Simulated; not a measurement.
# Ca2Ni2Ge2H2Si2Se2Zr2, a composed functional: a self-consistent calculation at fixed positions

Program: an electronic-structure code (development build), plane waves with its own PAW datasets. The cell is a stack of two films. It was generated, and needn't be a real material.

## Input

Lengths are in Å, energies in eV and positions fractional. Keys for the starting density, mixing and convergence are left out.

```yaml
crystal:
  lattice:
    - [3.831364, -0.013748, -0.006772]
    - [0.013748, -3.803755, -0.042271]
    - [-0.029131, 0.181834, 16.900387]
  atoms:
    - { symbol: Ca, position: [0.260474, 0.887407, 0.303078] }
    - { symbol: Ca, position: [0.76, 0.399658, 0.134951] }
    - { symbol: Ni, position: [0.262855, 0.378746, 0.480896] }
    - { symbol: Ni, position: [0.760174, 0.894587, 0.480293] }
    - { symbol: Ge, position: [0.243096, 0.889559, 0.038115] }
    - { symbol: Ge, position: [0.767949, 0.400312, 0.397431] }
    - { symbol: H, position: [0.266417, 0.375753, 0.214537] }
    - { symbol: H, position: [0.743445, 0.886577, 0.2244] }
    - { symbol: Si, position: [0.700336, 0.598935, 0.746051] }
    - { symbol: Si, position: [0.216963, 0.100739, 0.749913] }
    - { symbol: Se, position: [0.703427, 0.107389, 0.580639] }
    - { symbol: Se, position: [0.228819, 0.573351, 0.924529] }
    - { symbol: Zr, position: [0.705724, 0.114297, 0.871892] }
    - { symbol: Zr, position: [0.22023, 0.605968, 0.638498] }
kpoints:
  mp_grid: { grid: [5, 5, 1], shift: [0.0, 0.5, 0.0] }
magnetization:
  spin_polarized: false
scf:
  occupations: { method: fermi_dirac }
  lower_state_search: "off"
hamiltonian:
  pseudopotentials: { kind: paw }
  xc:
    exchange: { pbe: { weight: 1.0, kappa: 1.093, mu: 0.1064 } }
    correlation: lda
basis:
  ecutwfc: 420
```

## Result

- Free energy: -44314.8171 eV per cell, -3165.3441 eV per atom (its zero depends on the PAW datasets)
- Energy extrapolated to zero smearing: -44314.7074 eV per cell
- Valence electrons: 150
- k-points at the start of the run: 13
- Spin: not polarised

Electrons near each atom are the smooth valence density's integral over a sphere (radii in Å: Ca 1.40, Ni 1.38, Ge 1.40, H 0.66, Si 1.40, Se 1.40, Zr 1.40). The spheres may overlap, only waves up to 11 Å⁻¹ are summed, and the values aren't ionic charges.

| Atom | Electrons |
|---|---|
| Ca 1 | 8.44 |
| Ca 2 | 8.45 |
| Ni 3 | 17.67 |
| Ni 4 | 18.50 |
| Ge 5 | 12.99 |
| Ge 6 | 13.18 |
| H 7 | 0.66 |
| H 8 | 0.66 |
| Si 9 | 3.51 |
| Si 10 | 3.48 |
| Se 11 | 15.90 |
| Se 12 | 15.31 |
| Zr 13 | 10.03 |
| Zr 14 | 10.20 |

Long-wave Fourier components of the smooth valence density, as its integral over the cell times exp(-iG·r), in electrons:

| h k l | d, Å | Re | Im |
|---|---|---|---|
| 0 0 1 | 16.897 | -28.7 | 5.52 |
| 0 0 2 | 8.449 | 46.6 | 10.3 |
| 0 0 3 | 5.632 | -15.4 | 3.30 |
| 0 0 4 | 4.224 | -0.83 | 10.3 |
| 1 0 0 | 3.831 | -1.52 | -0.70 |
| 0 1 0 | 3.803 | -1.45 | -2.69 |
| 1 0 -1 | 3.739 | -0.69 | -22.0 |
| 1 0 1 | 3.734 | 5.46 | -26.4 |
| 0 1 -1 | 3.728 | -1.69 | 12.6 |
| 0 1 1 | 3.693 | -1.56 | 15.6 |
| 0 1 -2 | 3.497 | 0.79 | 8.40 |
| 1 0 -2 | 3.494 | -0.93 | -3.54 |
| 1 0 2 | 3.485 | 0.97 | -0.93 |
| 0 1 2 | 3.440 | 3.13 | -10.3 |

This state isn't known to be the ground state.
